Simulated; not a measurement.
# S4Ge4Pt6Sn2, PBE: a self-consistent calculation at fixed positions

Program: an electronic-structure code (development build), plane waves with its own PAW datasets. The cell is a stack of two films. It was generated, and needn't be a real material.

## Input

Lengths are in Å, energies in eV and positions fractional. Keys for the starting density, mixing and convergence are left out.

```yaml
crystal:
  lattice:
    - [4.181158, -0.006242, 0.00242]
    - [0.005753, -3.862723, 0.000606]
    - [0.011067, -0.00301, 19.156813]
  atoms:
    - { symbol: S, position: [0.968034, 0.211005, 0.187805] }
    - { symbol: S, position: [0.439856, 0.690575, 0.084987] }
    - { symbol: S, position: [0.429517, 0.214782, 0.45593] }
    - { symbol: S, position: [0.892328, 0.737696, 0.354381] }
    - { symbol: Ge, position: [0.595239, 0.270825, 0.326127] }
    - { symbol: Ge, position: [0.124013, 0.703011, 0.465397] }
    - { symbol: Ge, position: [0.874367, 0.206074, 0.060879] }
    - { symbol: Ge, position: [0.301664, 0.718604, 0.209967] }
    - { symbol: Pt, position: [0.83991, 0.183915, 0.718518] }
    - { symbol: Pt, position: [0.722579, 0.260889, 0.922595] }
    - { symbol: Pt, position: [0.808301, 0.699343, 0.611736] }
    - { symbol: Pt, position: [0.822623, 0.7632, 0.829423] }
    - { symbol: Pt, position: [0.266326, 0.212281, 0.611121] }
    - { symbol: Pt, position: [0.319051, 0.301629, 0.809484] }
    - { symbol: Sn, position: [0.321129, 0.764463, 0.715077] }
    - { symbol: Sn, position: [0.319467, 0.712167, 0.933727] }
kpoints:
  mp_grid: { grid: [4, 5, 1], shift: [0.0, 0.5, 0.5] }
magnetization:
  spin_polarized: false
scf:
  occupations: { method: fermi_dirac }
  lower_state_search: "off"
hamiltonian:
  pseudopotentials: { kind: paw }
  xc: pbe
basis:
  ecutwfc: 420
```

## Result

- Free energy: -107975.6012 eV per cell, -6748.4751 eV per atom (its zero depends on the PAW datasets)
- Energy extrapolated to zero smearing: -107975.4843 eV per cell
- Valence electrons: 216
- k-points at the start of the run: 11
- Spin: not polarised

Electrons near each atom are the smooth valence density's integral over a sphere (radii in Å: S 1.32, Ge 1.40, Pt 1.40, Sn 1.40). The spheres may overlap, only waves up to 11 Å⁻¹ are summed, and the values aren't ionic charges.

| Atom | Electrons |
|---|---|
| S 1 | 5.35 |
| S 2 | 5.25 |
| S 3 | 5.36 |
| S 4 | 5.45 |
| Ge 5 | 12.78 |
| Ge 6 | 12.90 |
| Ge 7 | 12.56 |
| Ge 8 | 12.73 |
| Pt 9 | 17.15 |
| Pt 10 | 17.17 |
| Pt 11 | 16.87 |
| Pt 12 | 17.08 |
| Pt 13 | 16.90 |
| Pt 14 | 17.13 |
| Sn 15 | 12.53 |
| Sn 16 | 12.36 |

Long-wave Fourier components of the smooth valence density, as its integral over the cell times exp(-iG·r), in electrons:

| h k l | d, Å | Re | Im |
|---|---|---|---|
| 0 0 1 | 19.157 | 4.07 | 51.2 |
| 0 0 2 | 9.578 | -20.8 | 4.28 |
| 0 0 3 | 6.386 | 3.26 | 7.20 |
| 0 0 4 | 4.789 | -15.2 | 4.08 |
| 1 0 0 | 4.181 | 2.72 | 1.59 |
| 1 0 1 | 4.086 | -11.3 | 19.9 |
| 1 0 -1 | 4.084 | -0.05 | 7.57 |
| 0 1 0 | 3.863 | -4.80 | -5.81 |
| 1 0 2 | 3.834 | -1.76 | -11.9 |
| 0 0 5 | 3.831 | 4.78 | -10.2 |
| 1 0 -2 | 3.830 | 17.4 | 16.6 |
| 0 1 1 | 3.787 | 4.39 | -6.30 |
| 0 1 -1 | 3.786 | -4.03 | -13.9 |
| 0 1 2 | 3.583 | -2.12 | -6.31 |

This state isn't known to be the ground state.
